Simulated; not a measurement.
# GeEu2, r2SCAN: a self-consistent calculation at fixed positions

Program: an electronic-structure code (development build), plane waves with its own PAW datasets. The system is an isolated atom, molecule or cluster in a periodic box.

## Input

Lengths are in Å, energies in eV and positions fractional. Keys for the starting density, mixing and convergence are left out.

```yaml
crystal:
  lattice:
    - [13.930636, 0.0, 0.0]
    - [0.0, 13.930636, 0.0]
    - [0.0, 0.0, 13.930636]
  atoms:
    - { symbol: Ge, position: [0.5, 0.5, 0.5] }
    - { symbol: Eu, position: [0.389971861, 0.309425474, 0.564162427], spin: 7 }
    - { symbol: Eu, position: [0.610028139, 0.309425474, 0.564162427], spin: 7 }
kpoints:
  mp_grid: { grid: [1, 1, 1], shift: [0.0, 0.0, 0.0] }
magnetization:
  spin_polarized: true
scf:
  occupations: { method: cold, width: 0.0127 }
hamiltonian:
  pseudopotentials: { kind: paw }
  xc: r2scan
basis:
  ecutwfc: 500
```

## Result

- Free energy: -21858.1433 eV per cell, -7286.0478 eV per atom (its zero depends on the PAW datasets)
- Energy extrapolated to zero smearing: -21858.1433 eV per cell
- Valence electrons: 48
- k-points at the start of the run: 1 (the crystal's symmetry wasn't imposed)
- Spin: collinear
- Total spin moment of the cell: about 16.0 μB

Electrons near each atom are the smooth valence density's integral over a sphere (radii in Å: Ge 1.40, Eu 1.40). The spheres may overlap, only waves up to 11 Å⁻¹ are summed, and the values aren't ionic charges. The spin moments are the program's own, from other spheres that don't overlap.

| Atom | Electrons | Spin moment, μB |
|---|---|---|
| Ge 1 | 12.53 | 0.09 |
| Eu 2 | 14.87 | 7.17 |
| Eu 3 | 14.87 | 7.17 |

Long-wave Fourier components of the smooth valence density, as its integral over the cell times exp(-iG·r), in electrons:

| h k l | d, Å | Re | Im |
|---|---|---|---|
| 0 0 1 | 13.931 | -43.9 | 12.7 |
| 0 1 0 | 13.931 | -25.9 | -30.1 |
| 1 0 0 | 13.931 | -39.3 | 0.00 |
| 0 1 1 | 9.850 | 35.8 | 22.4 |
| 0 1 -1 | 9.850 | 12.8 | 31.3 |
| 1 0 1 | 9.850 | 36.1 | -9.57 |
| 1 0 -1 | 9.850 | 36.2 | 9.57 |
| 1 1 0 | 9.850 | 22.6 | 22.7 |
| 1 -1 0 | 9.850 | 22.6 | -22.7 |
| 1 1 1 | 8.043 | -29.9 | -16.9 |
| 1 1 -1 | 8.043 | -12.7 | -23.6 |
| 1 -1 1 | 8.043 | -12.7 | 23.6 |
| 1 -1 -1 | 8.043 | -30.0 | 16.8 |
| 0 0 2 | 6.965 | 33.6 | -21.4 |

This state isn't known to be the ground state.
